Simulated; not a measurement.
# Li2Mn4O8, r2SCAN: a self-consistent calculation at fixed positions

Program: an electronic-structure code (development build), plane waves with its own PAW datasets. The cell matches entry 1514008 of the Crystallography Open Database, at 1.044 times its volume per atom.

## Input

Lengths are in Å, energies in eV and positions fractional. Keys for the starting density, mixing and convergence are left out.

```yaml
crystal:
  lattice:
    - [0.0, 4.17153145, 4.17153145]
    - [4.17153145, 0.0, 4.17153145]
    - [4.17153145, 4.17153145, 0.0]
  atoms:
    - { symbol: Li, position: [0.125, 0.125, 0.125] }
    - { symbol: Li, position: [0.875, 0.875, 0.875] }
    - { symbol: Mn, position: [0.5, 0.5, 0.5] }
    - { symbol: Mn, position: [0.0, 0.5, 0.5] }
    - { symbol: Mn, position: [0.5, 0.5, 0.0] }
    - { symbol: Mn, position: [0.5, 0.0, 0.5] }
    - { symbol: O, position: [0.2647, 0.2647, 0.2647] }
    - { symbol: O, position: [0.2941, 0.7353, 0.7353] }
    - { symbol: O, position: [0.2647, 0.2647, 0.7059] }
    - { symbol: O, position: [0.7353, 0.2941, 0.7353] }
    - { symbol: O, position: [0.7059, 0.2647, 0.2647] }
    - { symbol: O, position: [0.7353, 0.7353, 0.7353] }
    - { symbol: O, position: [0.2647, 0.7059, 0.2647] }
    - { symbol: O, position: [0.7353, 0.7353, 0.2941] }
kpoints:
  mp_grid: { grid: [4, 4, 4], shift: [0.0, 0.0, 0.0] }
magnetization:
  spin_polarized: false
scf:
  occupations: { method: fermi_dirac, width: 0.031 }
  lower_state_search: "off"
hamiltonian:
  pseudopotentials: { kind: paw }
  xc: r2scan
basis:
  ecutwfc: 500
```

## Result

- Free energy: -20575.5613 eV per cell, -1469.6830 eV per atom (its zero depends on the PAW datasets)
- Energy extrapolated to zero smearing: -20575.5079 eV per cell
- Valence electrons: 114
- k-points at the start of the run: 8
- Spin: not polarised

Electrons near each atom are the smooth valence density's integral over a sphere (radii in Å: Li 1.40, Mn 1.40, O 0.95). The spheres may overlap, only waves up to 11 Å⁻¹ are summed, and the values aren't ionic charges.

| Atom | Electrons |
|---|---|
| Li 1 | 3.22 |
| Li 2 | 3.22 |
| Mn 3 | 15.30 |
| Mn 4 | 15.30 |
| Mn 5 | 15.30 |
| Mn 6 | 15.30 |
| O 7 | 5.70 |
| O 8 | 5.70 |
| O 9 | 5.70 |
| O 10 | 5.70 |
| O 11 | 5.70 |
| O 12 | 5.70 |
| O 13 | 5.70 |
| O 14 | 5.70 |

Long-wave Fourier components of the smooth valence density, as its integral over the cell times exp(-iG·r), in electrons:

| h k l | d, Å | Re | Im |
|---|---|---|---|
| 0 0 1 | 4.817 | -27.8 | 0.00 |
| 0 1 0 | 4.817 | -27.8 | 0.00 |
| 1 0 0 | 4.817 | -27.8 | 0.00 |
| 1 1 1 | 4.817 | 27.8 | 0.00 |
| 0 1 -1 | 2.950 | 4.90 | 0.00 |
| 1 0 -1 | 2.950 | 4.90 | 0.00 |
| 1 1 2 | 2.950 | -4.90 | 0.00 |
| 1 2 1 | 2.950 | -4.90 | 0.00 |
| 1 -1 0 | 2.950 | 4.90 | 0.00 |
| 2 1 1 | 2.950 | -4.90 | 0.00 |
| 0 1 2 | 2.515 | -19.1 | 0.00 |
| 0 2 1 | 2.515 | -19.1 | 0.00 |
| 1 0 2 | 2.515 | -19.1 | 0.00 |
| 1 -1 1 | 2.515 | 19.1 | 0.00 |

This state isn't known to be the ground state.
